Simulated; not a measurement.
# PdMn, BLYP with spin-orbit coupling: a self-consistent calculation at fixed positions

Program: an electronic-structure code (development build), plane waves with its own PAW datasets. The cell is a known structure type with other elements put in, then strained and with its atoms displaced. It was generated, and needn't be a real material.

## Input

Lengths are in Å, energies in eV and positions fractional. Keys for the starting density, mixing and convergence are left out.

```yaml
crystal:
  lattice:
    - [2.829263, 0.011556, 0.011385]
    - [0.011556, 2.750887, 0.003344]
    - [0.014724, 0.004324, 3.639304]
  atoms:
    - { symbol: Pd, position: [0.478695, 0.49084, 0.503761], spin: 1, spin_axis: [0.31076, -0.81915, 0.4821] }
    - { symbol: Mn, position: [0.008019, 0.002085, 0.002351], spin: 4.5, spin_axis: [0.31076, -0.81915, 0.4821] }
kpoints:
  mp_grid: { grid: [6, 6, 5], shift: [0.5, 0.5, 0.5] }
magnetization:
  noncollinear: true
  spin_orbit: true
scf:
  occupations: { method: fermi_dirac }
hamiltonian:
  pseudopotentials: { kind: paw_fr }
  xc: blyp
basis:
  ecutwfc: 420
```

## Result

- Free energy: -10896.0556 eV per cell, -5448.0278 eV per atom (its zero depends on the PAW datasets)
- Energy extrapolated to zero smearing: -10896.0272 eV per cell
- Valence electrons: 33
- k-points at the start of the run: 180
- Spin: spinor wavefunctions
- Total spin moment of the cell: about (0.2, -0.1, 4.2) μB

Electrons near each atom are the smooth valence density's integral over a sphere (radii in Å: Pd 1.40, Mn 1.40). The spheres may overlap, only waves up to 11 Å⁻¹ are summed, and the values aren't ionic charges. The spin moments are the program's own, under a smooth weight round each atom that overlaps its neighbours', so an atom can show some of a neighbour's spin and they needn't add up to the total.

| Atom | Electrons | Spin moment (x, y, z), μB |
|---|---|---|
| Pd 1 | 17.53 | 0.02, -0.01, 0.37 |
| Mn 2 | 14.41 | 0.18, -0.06, 3.49 |

Long-wave Fourier components of the smooth valence density, as its integral over the cell times exp(-iG·r), in electrons:

| h k l | d, Å | Re | Im |
|---|---|---|---|
| 0 0 1 | 3.639 | -1.78 | 0.14 |
| 1 0 0 | 2.829 | -1.01 | -2.00 |
| 0 1 0 | 2.751 | -0.99 | -0.76 |
| 1 0 1 | 2.242 | 17.0 | 0.40 |
| 1 0 -1 | 2.225 | 16.8 | 1.04 |
| 0 1 1 | 2.197 | 16.6 | 0.06 |
| 0 1 -1 | 2.192 | 16.6 | 0.69 |
| 1 1 0 | 1.980 | 14.6 | 0.91 |
| 1 -1 0 | 1.964 | 14.6 | 0.27 |
| 0 0 2 | 1.820 | 13.1 | -0.50 |
| 1 1 1 | 1.745 | 0.71 | -1.48 |
| 1 1 -1 | 1.734 | 0.79 | -1.54 |
| 1 -1 1 | 1.731 | 0.67 | -0.64 |
| 1 -1 -1 | 1.726 | 0.71 | -0.71 |

This state isn't known to be the ground state.
